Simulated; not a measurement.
# Rb2S, a composed functional: a self-consistent calculation at fixed positions

Program: an electronic-structure code (development build), plane waves with its own PAW datasets. The cell is strained, with displaced atoms. It was generated, and needn't be a real material.

## Input

Lengths are in Å, energies in eV and positions fractional. Keys for the starting density, mixing and convergence are left out.

```yaml
crystal:
  lattice:
    - [0.002035, 3.8791, 3.897403]
    - [3.853145, 0.033869, 3.86557]
    - [3.864843, 3.858964, 0.02217]
  atoms:
    - { symbol: Rb, position: [0.228219, 0.272302, 0.250419] }
    - { symbol: Rb, position: [0.733475, 0.767599, 0.763449] }
    - { symbol: S, position: [0.010398, 0.026003, 0.021268] }
kpoints:
  mp_grid: { grid: [4, 4, 4], shift: [0.0, 0.0, 0.5] }
magnetization:
  spin_polarized: false
scf:
  occupations: { method: fermi_dirac, width: 0.0153 }
  lower_state_search: "off"
hamiltonian:
  pseudopotentials: { kind: paw }
  xc: { exchange: { rpbe: 0.54, pbe: 0.46 }, correlation: pbesol }
basis:
  ecutwfc: 420
```

## Result

- Free energy: -7465.6624 eV per cell, -2488.5541 eV per atom (its zero depends on the PAW datasets)
- Energy extrapolated to zero smearing: -7465.6624 eV per cell
- Valence electrons: 24
- k-points at the start of the run: 32
- Spin: not polarised

Electrons near each atom are the smooth valence density's integral over a sphere (radii in Å: Rb 1.40, S 1.32). The spheres may overlap, only waves up to 11 Å⁻¹ are summed, and the values aren't ionic charges.

| Atom | Electrons |
|---|---|
| Rb 1 | 7.48 |
| Rb 2 | 7.48 |
| S 3 | 5.27 |

Long-wave Fourier components of the smooth valence density, as its integral over the cell times exp(-iG·r), in electrons:

| h k l | d, Å | Re | Im |
|---|---|---|---|
| 1 1 1 | 4.480 | 3.77 | -1.61 |
| 1 0 0 | 4.476 | 4.76 | -0.28 |
| 0 0 1 | 4.445 | 5.00 | -0.63 |
| 0 1 0 | 4.428 | 4.29 | -0.72 |
| 1 1 0 | 3.870 | -7.11 | -0.81 |
| 0 1 1 | 3.858 | -7.01 | 0.70 |
| 1 0 1 | 3.852 | -7.02 | -1.58 |
| 2 1 1 | 2.749 | 9.36 | -0.40 |
| 1 0 -1 | 2.736 | 9.40 | 1.34 |
| 1 1 2 | 2.731 | 9.15 | -1.71 |
| 1 2 1 | 2.729 | 9.05 | -2.35 |
| 1 -1 0 | 2.721 | 9.18 | 1.98 |
| 0 1 -1 | 2.711 | 9.32 | -0.65 |
| 2 1 0 | 2.342 | 1.21 | -0.42 |

This state isn't known to be the ground state.
